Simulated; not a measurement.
# RbErCs2O6, a composed functional: a self-consistent calculation at fixed positions

Program: an electronic-structure code (development build), plane waves with its own PAW datasets. The cell is a known structure type with other elements put in, at an estimated volume. It was generated, and needn't be a real material.

## Input

Lengths are in Å, energies in eV and positions fractional. Keys for the starting density, mixing and convergence are left out.

```yaml
crystal:
  lattice:
    - [0.0, 4.77061101, 4.77061101]
    - [4.77061101, 0.0, 4.77061101]
    - [4.77061101, 4.77061101, 0.0]
  atoms:
    - { symbol: Rb, position: [0.5, 0.5, 0.5] }
    - { symbol: Er, position: [0.0, 0.0, 0.0] }
    - { symbol: Cs, position: [0.25, 0.25, 0.25] }
    - { symbol: Cs, position: [0.75, 0.75, 0.75] }
    - { symbol: O, position: [0.7762, 0.2238, 0.2238] }
    - { symbol: O, position: [0.2238, 0.7762, 0.2238] }
    - { symbol: O, position: [0.2238, 0.7762, 0.7762] }
    - { symbol: O, position: [0.7762, 0.2238, 0.7762] }
    - { symbol: O, position: [0.2238, 0.2238, 0.7762] }
    - { symbol: O, position: [0.7762, 0.7762, 0.2238] }
kpoints:
  mp_grid: { grid: [3, 3, 3], shift: [0.0, 0.0, 0.0] }
magnetization:
  spin_polarized: false
scf:
  occupations: { method: fermi_dirac, width: 0.0107 }
  lower_state_search: "off"
hamiltonian:
  pseudopotentials: { kind: paw }
  xc: { exchange: rpbe, correlation: lda }
basis:
  ecutwfc: 420
```

## Result

- Free energy: -30438.5068 eV per cell, -3043.8507 eV per atom (its zero depends on the PAW datasets)
- Energy extrapolated to zero smearing: -30438.4956 eV per cell
- Valence electrons: 85
- k-points at the start of the run: 4
- Spin: not polarised

Electrons near each atom are the smooth valence density's integral over a sphere (radii in Å: Rb 1.40, Er 1.40, Cs 1.40, O 0.95). The spheres may overlap, only waves up to 11 Å⁻¹ are summed, and the values aren't ionic charges.

| Atom | Electrons |
|---|---|
| Rb 1 | 7.55 |
| Er 2 | 20.43 |
| Cs 3 | 6.72 |
| Cs 4 | 6.72 |
| O 5 | 5.44 |
| O 6 | 5.44 |
| O 7 | 5.44 |
| O 8 | 5.44 |
| O 9 | 5.44 |
| O 10 | 5.44 |

Long-wave Fourier components of the smooth valence density, as its integral over the cell times exp(-iG·r), in electrons:

| h k l | d, Å | Re | Im |
|---|---|---|---|
| 0 0 1 | 5.509 | 17.4 | 0.00 |
| 0 1 0 | 5.509 | 17.4 | 0.00 |
| 1 0 0 | 5.509 | 17.4 | 0.00 |
| 1 1 1 | 5.509 | 17.4 | 0.00 |
| 0 1 1 | 4.771 | 24.6 | 0.00 |
| 1 0 1 | 4.771 | 24.6 | 0.00 |
| 1 1 0 | 4.771 | 24.6 | 0.00 |
| 1 2 1 | 3.373 | 19.2 | 0.00 |
| 2 1 1 | 3.373 | 19.2 | 0.00 |
| 0 1 -1 | 3.373 | 19.2 | 0.00 |
| 1 0 -1 | 3.373 | 19.2 | 0.00 |
| 1 1 2 | 3.373 | 19.2 | 0.00 |
| 1 -1 0 | 3.373 | 19.2 | 0.00 |
| 0 1 2 | 2.877 | 8.75 | 0.00 |

This state isn't known to be the ground state.
